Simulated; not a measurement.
# TmCl2, PBEsol +U with spin-orbit coupling: a self-consistent calculation at fixed positions

Program: an electronic-structure code (development build), plane waves with its own PAW datasets. The cell is a known structure type with other elements put in, at an estimated volume. It was generated, and needn't be a real material.

## Input

Lengths are in Å, energies in eV and positions fractional. Keys for the starting density, mixing and convergence are left out.

```yaml
crystal:
  lattice:
    - [0.0, 3.2240172, 3.2240172]
    - [3.2240172, 0.0, 3.2240172]
    - [3.2240172, 3.2240172, 0.0]
  atoms:
    - { symbol: Tm, position: [0.0, 0.0, 0.0] }
    - { symbol: Cl, position: [0.25, 0.25, 0.25] }
    - { symbol: Cl, position: [0.75, 0.75, 0.75] }
kpoints:
  mp_grid: { grid: [5, 5, 5], shift: [0.0, 0.0, 0.0] }
magnetization:
  noncollinear: true
  spin_orbit: true
scf:
  occupations: { method: fermi_dirac, width: 0.0535 }
hamiltonian:
  pseudopotentials: { kind: paw_fr }
  xc: pbesol
  hubbard:
    projectors: all-electron-ortho-atomic
    sites: [{ species: Tm, l: f, u_eff: 2.67 }]
basis:
  ecutwfc: 420
```

## Result

- Free energy: -14937.5616 eV per cell, -4979.1872 eV per atom (its zero depends on the PAW datasets)
- Energy extrapolated to zero smearing: -14937.5232 eV per cell
- Valence electrons: 37
- k-points at the start of the run: 63 (the crystal's symmetry wasn't imposed)
- Spin: spinor wavefunctions, with every site's spin moment under 0.01 μB

Electrons near each atom are the smooth valence density's integral over a sphere (radii in Å: Tm 1.40, Cl 1.28). The spheres may overlap, only waves up to 11 Å⁻¹ are summed, and the values aren't ionic charges.

| Atom | Electrons |
|---|---|
| Tm 1 | 20.90 |
| Cl 2 | 6.30 |
| Cl 3 | 6.30 |

Eigenvalues of the Hubbard occupation matrices (spin and orbital together):

- Tm 1 4f: 0.48 0.48 0.99 0.99 0.99 0.99 0.99 0.99 1.00 1.00 1.00 1.00 1.00 1.00

Long-wave Fourier components of the smooth valence density, as the integral over the cell of the density times exp(-iG·r), in electrons:

| h k l | d, Å | Re | Im |
|---|---|---|---|
| 0 1 0 | 3.723 | 17.7 | 0.00 |
| 1 0 0 | 3.723 | 17.7 | 0.00 |
| 0 0 1 | 3.723 | 17.7 | 0.00 |
| 1 1 1 | 3.723 | 17.7 | 0.00 |
| 0 1 1 | 3.224 | 8.73 | 0.00 |
| 1 0 1 | 3.224 | 8.73 | 0.00 |
| 1 1 0 | 3.224 | 8.73 | 0.00 |
| 0 1 -1 | 2.280 | 17.4 | 0.00 |
| 1 0 -1 | 2.280 | 17.4 | 0.00 |
| 1 -1 0 | 2.280 | 17.4 | 0.00 |
| 1 1 2 | 2.280 | 17.4 | 0.00 |
| 1 2 1 | 2.280 | 17.4 | 0.00 |
| 2 1 1 | 2.280 | 17.4 | 0.00 |
| 0 2 1 | 1.944 | 11.4 | 0.00 |

A later search on this cell and these settings reached a lower state, so the state above isn't the ground state. An open f shell has many self-consistent states, and a run often ends in a higher one.
